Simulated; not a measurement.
# Ti2ZnFeSb2, HSE06: a self-consistent calculation at fixed positions

Program: an electronic-structure code (development build), plane waves with its own PAW datasets. The cell is a crystal's, with a point defect. It was generated, and needn't be a real material.

## Input

Lengths are in Å, energies in eV and positions fractional. Keys for the starting density, mixing and convergence are left out.

```yaml
crystal:
  lattice:
    - [3.520585, -0.017607, -0.014661]
    - [-0.017607, 3.54581, 0.011273]
    - [-0.032527, 0.025011, 7.836843]
  atoms:
    - { symbol: Ti, position: [0.233896, 0.232561, 0.219479] }
    - { symbol: Ti, position: [0.745758, 0.717866, 0.758137] }
    - { symbol: Zn, position: [0.732561, 0.274628, 0.993265] }
    - { symbol: Fe, position: [0.206042, 0.755744, 0.987727] }
    - { symbol: Sb, position: [0.196705, 0.25058, 0.601613] }
    - { symbol: Sb, position: [0.693152, 0.768377, 0.392014] }
kpoints:
  mp_grid: { grid: [3, 3, 1], shift: [0, 0, 0] }
magnetization:
  spin_polarized: false
scf:
  occupations: { method: fermi_dirac, width: 0.0252 }
hamiltonian:
  pseudopotentials: { kind: paw }
  xc: hse06
basis:
  ecutwfc: 420
```

## Result

The hybrid ran on the mesh above. Its free energy and density were then corrected to a 5×5×3 mesh, by adding the change that a PBE run showed between the two meshes.

- Free energy: -25771.1119 eV per cell, -4295.1853 eV per atom (its zero depends on the PAW datasets)
- Valence electrons: 82
- k-points at the start of the run: 5
- Spin: not polarised

Electrons near each atom are the smooth valence density's integral over a sphere (radii in Å: Ti 1.40, Zn 1.40, Fe 1.40, Sb 1.40). The spheres may overlap, only waves up to 11 Å⁻¹ are summed, and the values aren't ionic charges.

| Atom | Electrons |
|---|---|
| Ti 1 | 11.08 |
| Ti 2 | 11.18 |
| Zn 3 | 11.82 |
| Fe 4 | 15.95 |
| Sb 5 | 13.38 |
| Sb 6 | 13.35 |

Long-wave Fourier components of the smooth valence density, as its integral over the cell times exp(-iG·r), in electrons:

| h k l | d, Å | Re | Im |
|---|---|---|---|
| 0 0 1 | 7.837 | 7.47 | 1.41 |
| 0 0 2 | 3.918 | 11.1 | 0.64 |
| 0 1 0 | 3.546 | -0.61 | 3.27 |
| 1 0 0 | 3.520 | 2.83 | -2.92 |
| 0 1 1 | 3.238 | -5.79 | -0.66 |
| 0 1 -1 | 3.223 | 2.41 | 5.57 |
| 1 0 -1 | 3.221 | 6.33 | -6.71 |
| 1 0 1 | 3.201 | -1.26 | -0.34 |
| 0 1 2 | 2.637 | -19.3 | 2.25 |
| 1 0 -2 | 2.630 | 18.3 | 1.74 |
| 0 1 -2 | 2.621 | 19.1 | 1.28 |
| 0 0 3 | 2.612 | 19.7 | 2.81 |
| 1 0 2 | 2.608 | -14.6 | -8.38 |
| 1 -1 0 | 2.511 | 9.08 | -0.34 |

This state isn't known to be the ground state.
